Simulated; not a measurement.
# Se4TiZr, PBE +U with spin-orbit coupling: a self-consistent calculation at fixed positions

Program: an electronic-structure code (development build), plane waves with its own PAW datasets. The cell is strained, with displaced atoms. It was generated, and needn't be a real material.

## Input

Lengths are in Å, energies in eV and positions fractional. Keys for the starting density, mixing and convergence are left out.

```yaml
crystal:
  lattice:
    - [6.204051, 0.015479, -0.032051]
    - [0.00931, 3.70217, -0.054477]
    - [-0.032576, -0.092057, 6.264235]
  atoms:
    - { symbol: Se, position: [0.253677, 0.063195, 0.327582] }
    - { symbol: Se, position: [0.755461, 0.008038, 0.680644] }
    - { symbol: Ti, position: [0.988752, 0.97644, 0.987829], spin: 1, spin_axis: [0.99998, 0.00249, -0.00517] }
    - { symbol: Se, position: [0.223592, 0.49269, 0.793673] }
    - { symbol: Se, position: [0.774478, 0.5289, 0.165694] }
    - { symbol: Zr, position: [0.983213, 0.517975, 0.48988] }
kpoints:
  mp_grid: { grid: [3, 5, 3], shift: [0.5, 0.0, 0.5] }
magnetization:
  noncollinear: true
  spin_orbit: true
scf:
  occupations: { method: fermi_dirac, width: 0.0236 }
hamiltonian:
  pseudopotentials: { kind: paw_fr }
  xc: pbe
  hubbard:
    projectors: all-electron-ortho-atomic
    sites: [{ species: Ti, l: d, u: 1.93, j: 0.54 }]
basis:
  ecutwfc: 420
```

## Result

- Free energy: -28566.1566 eV per cell, -4761.0261 eV per atom (its zero depends on the PAW datasets)
- Energy extrapolated to zero smearing: -28566.1566 eV per cell
- Valence electrons: 88
- k-points at the start of the run: 45
- Spin: spinor wavefunctions, with every site's spin moment under 0.01 μB

Electrons near each atom are the smooth valence density's integral over a sphere (radii in Å: Se 1.40, Ti 1.40, Zr 1.40). The spheres may overlap, only waves up to 11 Å⁻¹ are summed, and the values aren't ionic charges.

| Atom | Electrons |
|---|---|
| Se 1 | 15.06 |
| Se 2 | 15.21 |
| Ti 3 | 10.91 |
| Se 4 | 15.18 |
| Se 5 | 15.27 |
| Zr 6 | 10.34 |

Eigenvalues of the Hubbard occupation matrices (spin and orbital together):

- Ti 3 3d: 0.15 0.15 0.19 0.19 0.21 0.21 0.38 0.38 0.40 0.40

Long-wave Fourier components of the smooth valence density, as its integral over the cell times exp(-iG·r), in electrons:

| h k l | d, Å | Re | Im |
|---|---|---|---|
| 0 0 1 | 6.262 | -1.17 | 1.94 |
| 1 0 0 | 6.204 | 24.8 | 1.72 |
| 1 0 -1 | 4.430 | 2.26 | 2.24 |
| 1 0 1 | 4.385 | 2.52 | 4.67 |
| 0 1 0 | 3.701 | 0.23 | -1.62 |
| 0 1 -1 | 3.228 | -3.55 | 2.90 |
| 1 1 0 | 3.185 | -8.74 | 3.02 |
| 1 -1 0 | 3.172 | 4.29 | -1.20 |
| 0 1 1 | 3.146 | -5.84 | 4.30 |
| 0 0 2 | 3.131 | -15.1 | -1.30 |
| 2 0 0 | 3.102 | -30.0 | 3.37 |
| 1 1 -1 | 2.875 | 48.5 | -7.11 |
| 1 -1 1 | 2.852 | -27.2 | -5.88 |
| 1 -1 -1 | 2.807 | 47.2 | 2.39 |

This state isn't known to be the ground state.
